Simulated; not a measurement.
# La2O2Te, a composed functional: a self-consistent calculation at fixed positions

Program: an electronic-structure code (development build), plane waves with its own PAW datasets. The cell is strained, with displaced atoms. It was generated, and needn't be a real material.

## Input

Lengths are in Å, energies in eV and positions fractional. Keys for the starting density, mixing and convergence are left out.

```yaml
crystal:
  lattice:
    - [0.077118, 4.054044, -0.023184]
    - [4.207151, 0.077118, 0.011268]
    - [2.124217, 2.102446, -6.535955]
  atoms:
    - { symbol: La, position: [0.322619, 0.314169, 0.334408] }
    - { symbol: La, position: [0.67303, 0.606112, 0.713082] }
    - { symbol: O, position: [0.779935, 0.28025, 0.473075] }
    - { symbol: O, position: [0.222897, 0.739517, 0.50817] }
    - { symbol: Te, position: [0.910436, 0.960857, 0.072863] }
kpoints:
  mp_grid: { grid: [3, 3, 2], shift: [0, 0, 0] }
magnetization:
  spin_polarized: false
scf:
  occupations: { method: fermi_dirac }
hamiltonian:
  pseudopotentials: { kind: paw }
  xc:
    exchange: pbe
    correlation: pbe
    exx: { coeff: 0.446, omega: 0.271 }
basis:
  ecutwfc: 420
```

## Result

The hybrid ran on the mesh above. Its free energy and density were then corrected to a 5×5×3 mesh, by adding the change that a PBE run showed between the two meshes.

- Free energy: -20647.9366 eV per cell, -4129.5873 eV per atom (its zero depends on the PAW datasets)
- Valence electrons: 50
- k-points at the start of the run: 10
- Spin: not polarised

Electrons near each atom are the smooth valence density's integral over a sphere (radii in Å: La 1.40, O 0.95, Te 1.40). The spheres may overlap, only waves up to 11 Å⁻¹ are summed, and the values aren't ionic charges.

| Atom | Electrons |
|---|---|
| La 1 | 8.36 |
| La 2 | 8.09 |
| O 3 | 5.81 |
| O 4 | 5.77 |
| Te 5 | 14.24 |

Long-wave Fourier components of the smooth valence density, as the integral over the cell of the density times exp(-iG·r), in electrons:

| h k l | d, Å | Re | Im |
|---|---|---|---|
| 0 0 1 | 6.530 | -5.03 | -6.13 |
| 0 1 0 | 4.009 | 3.12 | 1.07 |
| 0 1 1 | 3.996 | 5.69 | -3.00 |
| 1 0 1 | 3.882 | 3.31 | 2.31 |
| 1 0 0 | 3.857 | 6.50 | 5.97 |
| 0 0 2 | 3.265 | 9.35 | -4.94 |
| 0 1 -1 | 3.033 | 16.8 | 8.91 |
| 0 1 2 | 3.016 | 16.3 | -6.18 |
| 1 0 2 | 2.983 | 15.7 | -5.30 |
| 1 1 1 | 2.974 | 7.53 | 4.21 |
| 1 0 -1 | 2.949 | 9.90 | 9.29 |
| 1 -1 0 | 2.865 | 6.64 | 0.62 |
| 1 1 2 | 2.711 | 14.9 | -0.48 |
| 1 1 0 | 2.702 | 11.2 | 4.84 |

This state isn't known to be the ground state.
